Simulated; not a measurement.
# Cu2Cl2O2, PBE +U: a self-consistent calculation at fixed positions

Program: an electronic-structure code (development build), plane waves with its own PAW datasets. The cell is a known structure type with other elements put in, at an estimated volume. It was generated, and needn't be a real material.

## Input

Lengths are in Å, energies in eV and positions fractional. Keys for the starting density, mixing and convergence are left out.

```yaml
crystal:
  lattice:
    - [3.815663, 0.0, 0.0]
    - [0.0, 3.331134, 0.0]
    - [0.0, 0.0, 7.984628]
  atoms:
    - { symbol: Cu, position: [0.0, 0.5, 0.1148], spin: 1.0 }
    - { symbol: Cu, position: [0.5, 0.0, 0.8852], spin: -1.0 }
    - { symbol: Cl, position: [0.0, 0.0, 0.3279] }
    - { symbol: Cl, position: [0.5, 0.5, 0.6721] }
    - { symbol: O, position: [0.0, 0.0, 0.9542] }
    - { symbol: O, position: [0.5, 0.5, 0.0458] }
kpoints:
  mp_grid: { grid: [5, 5, 3], shift: [0.0, 0.5, 0.0] }
magnetization:
  spin_polarized: true
scf:
  occupations: { method: fermi_dirac }
hamiltonian:
  pseudopotentials: { kind: paw }
  xc: pbe
  hubbard:
    projectors: all-electron-ortho-atomic
    sites: [{ species: Cu, l: d, u_eff: 3.97 }]
    double_counting: amf
basis:
  ecutwfc: 420
```

## Result

- Free energy: -16541.6380 eV per cell, -2756.9397 eV per atom (its zero depends on the PAW datasets)
- Energy extrapolated to zero smearing: -16541.5914 eV per cell
- Valence electrons: 64
- k-points at the start of the run: 18
- Spin: collinear
- Total spin moment of the cell: about 0.0 μB

Electrons near each atom are the smooth valence density's integral over a sphere (radii in Å: Cu 1.40, Cl 1.28, O 0.95). The spheres may overlap, only waves up to 11 Å⁻¹ are summed, and the values aren't ionic charges. The spin moments are the program's own, from other spheres that don't overlap.

| Atom | Electrons | Spin moment, μB |
|---|---|---|
| Cu 1 | 18.71 | 0.75 |
| Cu 2 | 18.71 | -0.75 |
| Cl 3 | 6.14 | 0.21 |
| Cl 4 | 6.14 | -0.21 |
| O 5 | 5.57 | 0.11 |
| O 6 | 5.57 | -0.11 |

Long-wave Fourier components of the smooth valence density, as its integral over the cell times exp(-iG·r), in electrons:

| h k l | d, Å | Re | Im |
|---|---|---|---|
| 0 0 1 | 7.985 | 32.1 | 0.00 |
| 0 0 2 | 3.992 | 7.21 | 0.00 |
| 1 0 1 | 3.443 | 0.00 | -24.5 |
| 1 0 -1 | 3.443 | 0.00 | 24.5 |
| 0 1 1 | 3.074 | 0.00 | 15.3 |
| 0 1 -1 | 3.074 | 0.00 | -15.3 |
| 1 0 2 | 2.758 | 0.00 | -17.9 |
| 1 0 -2 | 2.758 | 0.00 | 17.9 |
| 0 0 3 | 2.662 | -4.14 | 0.00 |
| 0 1 2 | 2.558 | 0.00 | 35.0 |
| 0 1 -2 | 2.558 | 0.00 | -35.0 |
| 1 1 0 | 2.509 | -13.5 | 0.00 |
| 1 -1 0 | 2.509 | -13.5 | 0.00 |
| 1 1 1 | 2.394 | -14.3 | 0.00 |

This state isn't known to be the ground state.
